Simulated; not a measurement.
# B4Ir6Er2, PBE: a self-consistent calculation at fixed positions

Program: an electronic-structure code (development build), plane waves with its own PAW datasets. The cell is strained, with displaced atoms. It was generated, and needn't be a real material.

## Input

Lengths are in Å, energies in eV and positions fractional. Keys for the starting density, mixing and convergence are left out.

```yaml
crystal:
  lattice:
    - [5.533084, -0.03117, -0.010027]
    - [-2.667342, -4.782536, -3.177918]
    - [0.144354, -0.007918, -6.355018]
  atoms:
    - { symbol: B, position: [0.667971, 0.344375, 0.320629] }
    - { symbol: B, position: [0.71196, 0.353855, 0.818344] }
    - { symbol: B, position: [0.298701, 0.636082, 0.231908] }
    - { symbol: B, position: [0.362225, 0.680521, 0.657434] }
    - { symbol: Ir, position: [0.978075, 0.432403, 0.027756] }
    - { symbol: Ir, position: [0.016665, 0.483057, 0.526345] }
    - { symbol: Ir, position: [0.481599, 0.49329, 0.012988] }
    - { symbol: Ir, position: [0.483339, 0.459747, 0.533364] }
    - { symbol: Ir, position: [0.50079, 0.005394, 0.230224] }
    - { symbol: Ir, position: [0.528668, 0.005398, 0.781249] }
    - { symbol: Er, position: [0.939913, 0.969083, 0.022637] }
    - { symbol: Er, position: [0.028615, 0.056425, 0.476267] }
kpoints:
  mp_grid: { grid: [4, 4, 4], shift: [0.0, 0.5, 0.5] }
magnetization:
  spin_polarized: false
scf:
  occupations: { method: fermi_dirac }
  lower_state_search: "off"
hamiltonian:
  pseudopotentials: { kind: paw }
  xc: pbe
basis:
  ecutwfc: 420
```

## Result

- Free energy: -96412.2320 eV per cell, -8034.3527 eV per atom (its zero depends on the PAW datasets)
- Energy extrapolated to zero smearing: -96411.6158 eV per cell
- Valence electrons: 158
- k-points at the start of the run: 32
- Spin: not polarised

Electrons near each atom are the smooth valence density's integral over a sphere (radii in Å: B 1.15, Ir 1.40, Er 1.40). The spheres may overlap, only waves up to 11 Å⁻¹ are summed, and the values aren't ionic charges.

| Atom | Electrons |
|---|---|
| B 1 | 2.93 |
| B 2 | 3.36 |
| B 3 | 3.29 |
| B 4 | 2.89 |
| Ir 5 | 16.32 |
| Ir 6 | 16.53 |
| Ir 7 | 16.17 |
| Ir 8 | 16.28 |
| Ir 9 | 16.30 |
| Ir 10 | 16.16 |
| Er 11 | 20.13 |
| Er 12 | 20.12 |

Long-wave Fourier components of the smooth valence density, as its integral over the cell times exp(-iG·r), in electrons:

| h k l | d, Å | Re | Im |
|---|---|---|---|
| 0 1 1 | 5.302 | 5.58 | 1.01 |
| 0 0 1 | 5.292 | 3.74 | -4.33 |
| 1 0 0 | 4.814 | 4.15 | 3.72 |
| 0 1 0 | 4.794 | 4.60 | -14.8 |
| 1 -1 0 | 4.768 | 5.10 | 14.0 |
| 1 0 1 | 4.224 | -6.32 | 7.27 |
| 1 -1 -1 | 4.122 | -2.59 | 6.46 |
| 1 1 1 | 3.185 | -4.00 | 6.11 |
| 0 1 2 | 3.177 | -25.5 | 3.83 |
| 1 -1 1 | 3.154 | -3.15 | 0.20 |
| 1 0 -1 | 3.136 | -2.18 | 16.7 |
| 1 -2 -1 | 3.115 | -2.63 | -10.4 |
| 0 2 1 | 2.858 | 3.09 | 13.4 |
| 0 1 -1 | 2.853 | 4.60 | 10.9 |

This state isn't known to be the ground state.
